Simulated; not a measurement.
# VF3Rb, r2SCAN with spin-orbit coupling: a self-consistent calculation at fixed positions

Program: an electronic-structure code (development build), plane waves with its own PAW datasets. The cell is a known structure type with other elements put in, then strained and with its atoms displaced. It was generated, and needn't be a real material.

## Input

Lengths are in Å, energies in eV and positions fractional. Keys for the starting density, mixing and convergence are left out.

```yaml
crystal:
  lattice:
    - [4.348814, -1.8e-05, -7.3e-05]
    - [-1.8e-05, 4.348521, 0.000269]
    - [-7.3e-05, 0.000269, 4.348859]
  atoms:
    - { symbol: V, position: [0.510063, 0.499451, 0.531024], spin: 2, spin_axis: [-2.0e-05, 6.0e-05, 1.0] }
    - { symbol: F, position: [0.508028, 0.533095, 0.993266] }
    - { symbol: F, position: [0.989171, 0.513724, 0.503789] }
    - { symbol: F, position: [0.569968, 0.056257, 0.510632] }
    - { symbol: Rb, position: [0.032461, 0.051709, 0.971431] }
kpoints:
  mp_grid: { grid: [4, 4, 4], shift: [0.0, 0.0, 0.0] }
magnetization:
  noncollinear: true
  spin_orbit: true
scf:
  occupations: { method: fermi_dirac }
hamiltonian:
  pseudopotentials: { kind: paw_fr }
  xc: r2scan
basis:
  ecutwfc: 500
```

## Result

- Free energy: -8625.4081 eV per cell, -1725.0816 eV per atom (its zero depends on the PAW datasets)
- Energy extrapolated to zero smearing: -8625.4081 eV per cell
- Valence electrons: 43
- k-points at the start of the run: 64
- Spin: spinor wavefunctions
- Total spin moment of the cell: about (0.0, 0.0, 3.0) μB

Electrons near each atom are the smooth valence density's integral over a sphere (radii in Å: V 1.40, F 0.96, Rb 1.40). The spheres may overlap, only waves up to 11 Å⁻¹ are summed, and the values aren't ionic charges. The spin moments are the program's own, under a smooth weight round each atom that overlaps its neighbours', so an atom can show some of a neighbour's spin and they needn't add up to the total.

| Atom | Electrons | Spin moment (x, y, z), μB |
|---|---|---|
| V 1 | 12.10 | 0.00, 0.00, 2.44 |
| F 2 | 6.74 | 0.00, 0.00, 0.17 |
| F 3 | 6.73 | 0.00, 0.00, 0.15 |
| F 4 | 6.75 | 0.00, 0.00, 0.20 |
| Rb 5 | 7.46 | 0.00, 0.00, 0.00 |

Long-wave Fourier components of the smooth valence density, as its integral over the cell times exp(-iG·r), in electrons:

| h k l | d, Å | Re | Im |
|---|---|---|---|
| 0 0 1 | 4.349 | -10.4 | 3.88 |
| 1 0 0 | 4.349 | -10.0 | 2.91 |
| 0 1 0 | 4.348 | -11.1 | -2.30 |
| 0 1 1 | 3.075 | 7.54 | 0.37 |
| 1 0 -1 | 3.075 | 6.46 | -2.53 |
| 1 0 1 | 3.075 | 6.20 | -5.23 |
| 1 -1 0 | 3.075 | 7.16 | 0.44 |
| 1 1 0 | 3.075 | 8.06 | 0.02 |
| 0 1 -1 | 3.075 | 6.86 | 2.27 |
| 1 -1 -1 | 2.511 | 10.6 | 0.22 |
| 1 1 1 | 2.511 | 8.85 | -4.26 |
| 1 1 -1 | 2.511 | 8.49 | -7.82 |
| 1 -1 1 | 2.511 | 10.6 | 3.76 |
| 0 0 2 | 2.174 | 21.2 | -2.04 |

This state isn't known to be the ground state.
